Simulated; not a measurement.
# Hf4Br4, a composed functional: a self-consistent calculation at fixed positions

Program: an electronic-structure code (development build), plane waves with its own PAW datasets. The cell is disordered. It was generated, and needn't be a real material.

## Input

Lengths are in Å, energies in eV and positions fractional. Keys for the starting density, mixing and convergence are left out.

```yaml
crystal:
  lattice:
    - [5.550104, 1.663537, -0.005792]
    - [-0.025514, 6.445993, -0.356633]
    - [-0.649323, -0.009117, 5.911579]
  atoms:
    - { symbol: Hf, position: [0.684278, 0.772268, 0.905596] }
    - { symbol: Hf, position: [0.732545, 0.031819, 0.398189] }
    - { symbol: Hf, position: [0.788756, 0.245224, 0.913706] }
    - { symbol: Hf, position: [0.236732, 0.558452, 0.745336] }
    - { symbol: Br, position: [0.30544, 0.204665, 0.068313] }
    - { symbol: Br, position: [0.193087, 0.122266, 0.589048] }
    - { symbol: Br, position: [0.96806, 0.462922, 0.318602] }
    - { symbol: Br, position: [0.515597, 0.662376, 0.389802] }
kpoints:
  mp_grid: { grid: [3, 3, 3], shift: [0.0, 0.5, 0.5] }
magnetization:
  spin_polarized: false
scf:
  occupations: { method: fermi_dirac }
  lower_state_search: "off"
hamiltonian:
  pseudopotentials: { kind: paw }
  xc: { exchange: rpbe, correlation: lda }
basis:
  ecutwfc: 420
```

## Result

- Free energy: -74583.3581 eV per cell, -9322.9198 eV per atom (its zero depends on the PAW datasets)
- Energy extrapolated to zero smearing: -74583.2207 eV per cell
- Valence electrons: 132
- k-points at the start of the run: 14
- Spin: not polarised

Electrons near each atom are the smooth valence density's integral over a sphere (radii in Å: Hf 1.40, Br 1.40). The spheres may overlap, only waves up to 11 Å⁻¹ are summed, and the values aren't ionic charges.

| Atom | Electrons |
|---|---|
| Hf 1 | 23.73 |
| Hf 2 | 23.69 |
| Hf 3 | 23.76 |
| Hf 4 | 23.68 |
| Br 5 | 6.23 |
| Br 6 | 6.21 |
| Br 7 | 6.28 |
| Br 8 | 6.18 |

Long-wave Fourier components of the smooth valence density, as its integral over the cell times exp(-iG·r), in electrons:

| h k l | d, Å | Re | Im |
|---|---|---|---|
| 0 1 0 | 6.190 | 2.17 | -2.25 |
| 0 0 1 | 5.911 | 13.5 | 26.1 |
| 1 0 0 | 5.533 | -4.21 | 34.3 |
| 1 1 0 | 4.852 | -0.84 | 21.3 |
| 0 1 -1 | 4.335 | -1.43 | 21.6 |
| 1 0 -1 | 4.244 | -15.2 | 14.9 |
| 0 1 1 | 4.218 | -19.9 | -24.2 |
| 1 1 -1 | 3.958 | 1.01 | -24.5 |
| 1 0 1 | 3.862 | 10.8 | 16.8 |
| 1 -1 0 | 3.650 | -11.4 | 50.5 |
| 1 1 1 | 3.573 | -6.45 | -10.6 |
| 1 -1 -1 | 3.172 | 14.1 | -2.03 |
| 0 2 0 | 3.095 | -5.98 | -21.0 |
| 1 2 0 | 3.094 | -5.89 | -25.5 |

This state isn't known to be the ground state.
